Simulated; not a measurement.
# BiN2Th2, ωPBEh: a self-consistent calculation at fixed positions

Program: an electronic-structure code (development build), plane waves with its own PAW datasets. The cell matches entry 2106253 of the Crystallography Open Database, at 1.020 times its volume per atom.

## Input

Lengths are in Å, energies in eV and positions fractional. Keys for the starting density, mixing and convergence are left out.

```yaml
crystal:
  lattice:
    - [0.0, 4.102219, 0.0]
    - [4.102219, 0.0, 0.0]
    - [2.051109, 2.051109, -6.855487]
  atoms:
    - { symbol: Bi, position: [0.0, 0.0, 0.0] }
    - { symbol: "N", position: [0.25, 0.75, 0.5] }
    - { symbol: "N", position: [0.75, 0.25, 0.5] }
    - { symbol: Th, position: [0.344, 0.344, 0.312] }
    - { symbol: Th, position: [0.656, 0.656, 0.688] }
kpoints:
  mp_grid: { grid: [3, 3, 2], shift: [0, 0, 0] }
magnetization:
  spin_polarized: false
scf:
  occupations: { method: fermi_dirac }
hamiltonian:
  pseudopotentials: { kind: paw }
  xc: wpbeh
basis:
  ecutwfc: 420
```

## Result

The hybrid ran on the mesh above. Its free energy and density were then corrected to a 5×5×3 mesh, by adding the change that a PBE run showed between the two meshes.

- Free energy: -39606.6399 eV per cell, -7921.3280 eV per atom (its zero depends on the PAW datasets)
- Valence electrons: 49
- k-points at the start of the run: 8
- Spin: not polarised

Electrons near each atom are the smooth valence density's integral over a sphere (radii in Å: Bi 1.40, N 1.02, Th 1.40). The spheres may overlap, only waves up to 11 Å⁻¹ are summed, and the values aren't ionic charges.

| Atom | Electrons |
|---|---|
| Bi 1 | 12.92 |
| N 2 | 4.91 |
| N 3 | 4.91 |
| Th 4 | 8.52 |
| Th 5 | 8.52 |

Long-wave Fourier components of the smooth valence density, as its integral over the cell times exp(-iG·r), in electrons:

| h k l | d, Å | Re | Im |
|---|---|---|---|
| 0 0 1 | 6.856 | -3.69 | 0.00 |
| 0 1 1 | 3.930 | 3.63 | 0.00 |
| 1 0 1 | 3.930 | 3.63 | 0.00 |
| 0 1 0 | 3.930 | 3.63 | 0.00 |
| 1 0 0 | 3.930 | 3.63 | 0.00 |
| 0 0 2 | 3.428 | 10.0 | 0.00 |
| 0 1 2 | 3.053 | 15.8 | 0.00 |
| 1 0 2 | 3.053 | 15.8 | 0.00 |
| 0 1 -1 | 3.053 | 15.8 | 0.00 |
| 1 0 -1 | 3.053 | 15.8 | 0.00 |
| 1 1 1 | 2.901 | 7.79 | 0.00 |
| 1 -1 0 | 2.901 | 7.79 | 0.00 |
| 1 1 0 | 2.671 | 10.9 | 0.00 |
| 1 1 2 | 2.671 | 11.0 | 0.00 |

This state isn't known to be the ground state.
